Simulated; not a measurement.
# Tm2Cu2Se4, r2SCAN: a self-consistent calculation at fixed positions

Program: an electronic-structure code (development build), plane waves with its own PAW datasets. The cell is a known structure type with other elements put in, then strained and with its atoms displaced. It was generated, and needn't be a real material.

## Input

Lengths are in Å, energies in eV and positions fractional. Keys for the starting density, mixing and convergence are left out.

```yaml
crystal:
  lattice:
    - [-0.007143, 6.018638, -0.016076]
    - [6.014202, -0.007143, 0.005484]
    - [2.998275, 3.02115, -5.769493]
  atoms:
    - { symbol: Tm, position: [0.467952, 0.481891, 0.006403] }
    - { symbol: Tm, position: [0.216395, 0.738473, 0.518359] }
    - { symbol: Cu, position: [0.030936, 0.019677, 0.971314] }
    - { symbol: Cu, position: [0.747051, 0.231163, 0.527085] }
    - { symbol: Se, position: [0.369403, 0.353076, 0.777523] }
    - { symbol: Se, position: [0.61306, 0.113114, 0.234503] }
    - { symbol: Se, position: [0.866765, 0.82854, 0.773511] }
    - { symbol: Se, position: [0.101391, 0.653053, 0.243885] }
kpoints:
  mp_grid: { grid: [4, 4, 3], shift: [0.0, 0.0, 0.0] }
magnetization:
  spin_polarized: false
scf:
  occupations: { method: fermi_dirac }
  lower_state_search: standard
hamiltonian:
  pseudopotentials: { kind: paw }
  xc: r2scan
basis:
  ecutwfc: 500
```

## Result

- Free energy: -61024.8864 eV per cell, -7628.1108 eV per atom (its zero depends on the PAW datasets)
- Energy extrapolated to zero smearing: -61024.5225 eV per cell
- Valence electrons: 148
- k-points at the start of the run: 26
- Spin: not polarised

Electrons near each atom are the smooth valence density's integral over a sphere (radii in Å: Tm 1.40, Cu 1.40, Se 1.40). The spheres may overlap, only waves up to 11 Å⁻¹ are summed, and the values aren't ionic charges.

| Atom | Electrons |
|---|---|
| Tm 1 | 21.18 |
| Tm 2 | 21.11 |
| Cu 3 | 18.41 |
| Cu 4 | 18.12 |
| Se 5 | 15.41 |
| Se 6 | 15.20 |
| Se 7 | 15.36 |
| Se 8 | 15.26 |

Long-wave Fourier components of the smooth valence density, as its integral over the cell times exp(-iG·r), in electrons:

| h k l | d, Å | Re | Im |
|---|---|---|---|
| 0 0 1 | 5.764 | 6.62 | 7.25 |
| 1 0 1 | 5.347 | -7.11 | -1.22 |
| 0 1 0 | 5.336 | -1.14 | 1.78 |
| 0 1 1 | 5.328 | -1.06 | -7.95 |
| 1 0 0 | 5.324 | 1.79 | -8.38 |
| 1 -1 0 | 4.259 | 0.36 | -9.17 |
| 1 1 1 | 4.249 | -0.74 | 1.00 |
| 1 -1 1 | 3.434 | 66.1 | 44.2 |
| 1 1 2 | 3.424 | 66.6 | -44.2 |
| 1 -1 -1 | 3.417 | 65.0 | -43.2 |
| 1 1 0 | 3.416 | 54.4 | 53.7 |
| 1 0 2 | 3.247 | 3.57 | -1.93 |
| 0 1 -1 | 3.241 | -3.96 | -5.71 |
| 0 1 2 | 3.236 | -3.77 | -0.57 |

This state isn't known to be the ground state.
